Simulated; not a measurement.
# Au2Sr2As2, r2SCAN: a self-consistent calculation at fixed positions

Program: an electronic-structure code (development build), plane waves with its own PAW datasets. The cell is a known structure type with other elements put in, then strained and with its atoms displaced. It was generated, and needn't be a real material.

## Input

Lengths are in Å, energies in eV and positions fractional. Keys for the starting density, mixing and convergence are left out.

```yaml
crystal:
  lattice:
    - [2.215988, 3.92018, 0.020063]
    - [-2.176599, 3.897439, 0.016662]
    - [0.006329, 0.039466, 8.434174]
  atoms:
    - { symbol: Au, position: [0.984892, 0.002849, 0.992768] }
    - { symbol: Au, position: [0.02266, 0.983854, 0.510295] }
    - { symbol: Sr, position: [0.320771, 0.352655, 0.241204] }
    - { symbol: Sr, position: [0.660798, 0.657112, 0.757164] }
    - { symbol: As, position: [0.332043, 0.343952, 0.749115] }
    - { symbol: As, position: [0.649911, 0.685083, 0.244136] }
kpoints:
  mp_grid: { grid: [5, 5, 2], shift: [0.5, 0.5, 0.0] }
magnetization:
  spin_polarized: false
scf:
  occupations: { method: fermi_dirac }
  lower_state_search: "off"
hamiltonian:
  pseudopotentials: { kind: paw }
  xc: r2scan
basis:
  ecutwfc: 500
```

## Result

- Free energy: -43165.2097 eV per cell, -7194.2016 eV per atom (its zero depends on the PAW datasets)
- Energy extrapolated to zero smearing: -43165.1794 eV per cell
- Valence electrons: 88
- k-points at the start of the run: 26
- Spin: not polarised

Electrons near each atom are the smooth valence density's integral over a sphere (radii in Å: Au 1.40, Sr 1.40, As 1.40). The spheres may overlap, only waves up to 11 Å⁻¹ are summed, and the values aren't ionic charges.

| Atom | Electrons |
|---|---|
| Au 1 | 17.75 |
| Au 2 | 17.71 |
| Sr 3 | 8.37 |
| Sr 4 | 8.39 |
| As 5 | 14.18 |
| As 6 | 14.18 |

Long-wave Fourier components of the smooth valence density, as the integral over the cell of the density times exp(-iG·r), in electrons:

| h k l | d, Å | Re | Im |
|---|---|---|---|
| 0 0 1 | 8.434 | 1.35 | 1.97 |
| 0 0 2 | 4.217 | -7.80 | -1.73 |
| 1 1 0 | 3.909 | 11.9 | 0.73 |
| 1 0 0 | 3.846 | 9.68 | -1.69 |
| 0 1 0 | 3.813 | 10.1 | 2.40 |
| 1 1 1 | 3.559 | -10.1 | 3.64 |
| 1 1 -1 | 3.534 | 9.22 | -1.20 |
| 1 0 1 | 3.507 | 8.74 | 5.40 |
| 1 0 -1 | 3.492 | -9.51 | 1.51 |
| 0 1 1 | 3.478 | 10.0 | -1.24 |
| 0 1 -1 | 3.470 | -10.7 | -1.14 |
| 1 1 2 | 2.880 | 35.8 | 0.20 |
| 1 1 -2 | 2.853 | 35.3 | 0.15 |
| 1 0 2 | 2.850 | 36.2 | 0.40 |

This state isn't known to be the ground state.
